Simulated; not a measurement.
# LiHg, PBE: a self-consistent calculation at fixed positions

Program: an electronic-structure code (development build), plane waves with its own PAW datasets. The cell matches entry 1523147 of the Crystallography Open Database, at 1.016 times its volume per atom.

## Input

Lengths are in Å, energies in eV and positions fractional. Keys for the starting density, mixing and convergence are left out.

```yaml
crystal:
  lattice:
    - [3.31116, 0.0, 0.0]
    - [0.0, 3.31116, 0.0]
    - [0.0, 0.0, 3.31116]
  atoms:
    - { symbol: Li, position: [0.5, 0.5, 0.5] }
    - { symbol: Hg, position: [0.0, 0.0, 0.0] }
kpoints:
  mp_grid: { grid: [5, 5, 5], shift: [0.5, 0.5, 0.5] }
magnetization:
  spin_polarized: false
scf:
  occupations: { method: fermi_dirac }
  lower_state_search: "off"
hamiltonian:
  pseudopotentials: { kind: paw }
  xc: pbe
basis:
  ecutwfc: 420
```

## Result

- Free energy: -14018.9544 eV per cell, -7009.4772 eV per atom (its zero depends on the PAW datasets)
- Energy extrapolated to zero smearing: -14018.9450 eV per cell
- Valence electrons: 23
- k-points at the start of the run: 10
- Spin: not polarised

Electrons near each atom are the smooth valence density's integral over a sphere (radii in Å: Li 1.40, Hg 1.40). The spheres may overlap, only waves up to 11 Å⁻¹ are summed, and the values aren't ionic charges.

| Atom | Electrons |
|---|---|
| Li 1 | 2.72 |
| Hg 2 | 18.58 |

Long-wave Fourier components of the smooth valence density, as its integral over the cell times exp(-iG·r), in electrons:

| h k l | d, Å | Re | Im |
|---|---|---|---|
| 0 0 1 | 3.311 | 11.5 | 0.00 |
| 0 1 0 | 3.311 | 11.5 | 0.00 |
| 1 0 0 | 3.311 | 11.5 | 0.00 |
| 0 1 1 | 2.341 | 11.3 | 0.00 |
| 0 1 -1 | 2.341 | 11.3 | 0.00 |
| 1 0 1 | 2.341 | 11.3 | 0.00 |
| 1 0 -1 | 2.341 | 11.3 | 0.00 |
| 1 1 0 | 2.341 | 11.3 | 0.00 |
| 1 -1 0 | 2.341 | 11.3 | 0.00 |
| 1 1 1 | 1.912 | 5.72 | 0.00 |
| 1 1 -1 | 1.912 | 5.72 | 0.00 |
| 1 -1 1 | 1.912 | 5.72 | 0.00 |
| 1 -1 -1 | 1.912 | 5.72 | 0.00 |
| 0 0 2 | 1.656 | 6.79 | 0.00 |

This state isn't known to be the ground state.
